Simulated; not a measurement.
# Tl2CdSnLu4, r2SCAN: a self-consistent calculation at fixed positions

Program: an electronic-structure code (development build), plane waves with its own PAW datasets. The cell is a known structure type with other elements put in, at an estimated volume. It was generated, and needn't be a real material.

## Input

Lengths are in Å, energies in eV and positions fractional. Keys for the starting density, mixing and convergence are left out.

```yaml
crystal:
  lattice:
    - [-3.988791, 3.988791, 3.416914]
    - [3.988791, -3.988791, 3.416914]
    - [3.988791, 3.988791, -3.416914]
  atoms:
    - { symbol: Tl, position: [0.5, 0.0, 0.5] }
    - { symbol: Tl, position: [0.0, 0.5, 0.5] }
    - { symbol: Cd, position: [0.5, 0.5, 0.0] }
    - { symbol: Sn, position: [0.0, 0.0, 0.0] }
    - { symbol: Lu, position: [0.42166, 0.42166, 0.36418] }
    - { symbol: Lu, position: [0.57834, 0.94252, 0.0] }
    - { symbol: Lu, position: [0.05748, 0.05748, 0.63582] }
    - { symbol: Lu, position: [0.94252, 0.57834, 0.0] }
kpoints:
  mp_grid: { grid: [4, 4, 3], shift: [0.0, 0.0, 0.0] }
magnetization:
  spin_polarized: false
scf:
  occupations: { method: methfessel_paxton, width: 0.1512 }
  lower_state_search: "off"
hamiltonian:
  pseudopotentials: { kind: paw }
  xc: r2scan
basis:
  ecutwfc: 500
```

## Result

- Free energy: -96197.8761 eV per cell, -12024.7345 eV per atom (its zero depends on the PAW datasets)
- Energy extrapolated to zero smearing: -96197.8751 eV per cell
- Valence electrons: 160
- k-points at the start of the run: 17
- Spin: not polarised

Electrons near each atom are the smooth valence density's integral over a sphere (radii in Å: Tl 1.40, Cd 1.40, Sn 1.40, Lu 1.40). The spheres may overlap, only waves up to 11 Å⁻¹ are summed, and the values aren't ionic charges.

| Atom | Electrons |
|---|---|
| Tl 1 | 11.36 |
| Tl 2 | 11.36 |
| Cd 3 | 19.06 |
| Sn 4 | 12.77 |
| Lu 5 | 22.85 |
| Lu 6 | 22.86 |
| Lu 7 | 22.85 |
| Lu 8 | 22.86 |

Long-wave Fourier components of the smooth valence density, as its integral over the cell times exp(-iG·r), in electrons:

| h k l | d, Å | Re | Im |
|---|---|---|---|
| 1 -1 0 | 5.641 | 23.1 | 0.00 |
| 0 0 1 | 5.641 | 23.1 | 0.00 |
| 0 1 0 | 5.190 | -3.50 | 0.01 |
| 0 1 -1 | 5.190 | -3.50 | 0.00 |
| 1 0 0 | 5.190 | -3.50 | 0.01 |
| 1 0 -1 | 5.190 | -3.50 | 0.00 |
| 1 -1 -1 | 3.989 | -7.84 | 0.00 |
| 1 -1 1 | 3.989 | -7.84 | 0.00 |
| 1 1 -1 | 3.417 | -33.0 | 0.00 |
| 1 -2 0 | 3.163 | -6.60 | 48.3 |
| 0 1 1 | 3.163 | -6.60 | 48.3 |
| 1 -2 1 | 3.163 | -6.60 | 48.3 |
| 2 -1 0 | 3.163 | -6.60 | -48.3 |
| 2 -1 -1 | 3.163 | -6.60 | -48.3 |

This state isn't known to be the ground state.
